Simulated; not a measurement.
# Ag2F8Au2, r2SCAN: a self-consistent calculation at fixed positions

Program: an electronic-structure code (development build), plane waves with its own PAW datasets. The cell is strained, with displaced atoms. It was generated, and needn't be a real material. It carries a charge of +2 e.

## Input

Lengths are in Å, energies in eV and positions fractional. Keys for the starting density, mixing and convergence are left out.

```yaml
crystal:
  lattice:
    - [-0.023452, 5.519314, -0.012087]
    - [5.690302, -0.023452, -0.16389]
    - [2.986485, 2.759219, -5.403284]
  atoms:
    - { symbol: Ag, position: [0.251078, 0.23195, 0.527806] }
    - { symbol: Ag, position: [0.760482, 0.735853, 0.504065] }
    - { symbol: F, position: [0.524571, 0.010672, 0.278446] }
    - { symbol: F, position: [0.030983, 0.215478, 0.23839] }
    - { symbol: F, position: [0.220157, 0.712537, 0.2228] }
    - { symbol: F, position: [0.679649, 0.537325, 0.248361] }
    - { symbol: F, position: [0.929029, 0.801094, 0.759932] }
    - { symbol: F, position: [0.428609, 0.950576, 0.76908] }
    - { symbol: F, position: [0.286816, 0.442602, 0.738403] }
    - { symbol: F, position: [0.784594, 0.310606, 0.759201] }
    - { symbol: Au, position: [0.491574, 0.008582, 0.989335] }
    - { symbol: Au, position: [0.020889, 0.503224, 0.968048] }
kpoints:
  mp_grid: { grid: [4, 4, 4], shift: [0.0, 0.5, 0.0] }
magnetization:
  spin_polarized: false
scf:
  occupations: { method: gaussian, width: 0.1426 }
  lower_state_search: "off"
hamiltonian:
  pseudopotentials: { kind: paw }
  xc: r2scan
total_charge: 2
basis:
  ecutwfc: 500
```

## Result

- Free energy: -48016.0951 eV per cell, -4001.3413 eV per atom (its zero depends on the PAW datasets)
- Energy extrapolated to zero smearing: -48016.0222 eV per cell
- Valence electrons: 130
- k-points at the start of the run: 32
- Spin: not polarised

Electrons near each atom are the smooth valence density's integral over a sphere (radii in Å: Ag 1.40, F 0.96, Au 1.40). The spheres may overlap, only waves up to 11 Å⁻¹ are summed, and the values aren't ionic charges.

| Atom | Electrons |
|---|---|
| Ag 1 | 17.51 |
| Ag 2 | 17.49 |
| F 3 | 6.62 |
| F 4 | 6.72 |
| F 5 | 6.78 |
| F 6 | 6.59 |
| F 7 | 6.71 |
| F 8 | 6.75 |
| F 9 | 6.74 |
| F 10 | 6.74 |
| Au 11 | 18.62 |
| Au 12 | 18.35 |

Long-wave Fourier components of the smooth valence density, as the integral over the cell of the density times exp(-iG·r), in electrons:

| h k l | d, Å | Re | Im |
|---|---|---|---|
| 0 0 1 | 5.309 | 0.43 | 7.40 |
| 0 1 1 | 5.135 | 3.17 | -1.69 |
| 1 0 1 | 4.906 | 2.43 | -0.06 |
| 0 1 0 | 4.895 | 0.15 | 0.39 |
| 1 0 0 | 4.888 | -0.89 | -3.52 |
| 1 -1 0 | 3.976 | -8.81 | -3.49 |
| 1 1 1 | 3.942 | -9.25 | -5.57 |
| 1 -1 -1 | 3.240 | -53.2 | 2.56 |
| 1 1 2 | 3.233 | -49.1 | -1.57 |
| 1 -1 1 | 3.128 | -46.7 | 3.76 |
| 1 1 0 | 3.102 | -48.9 | -3.31 |
| 0 1 2 | 3.085 | -1.72 | 0.71 |
| 1 0 2 | 2.986 | -5.25 | -1.24 |
| 1 0 -1 | 2.973 | -1.28 | -5.54 |

This state isn't known to be the ground state.
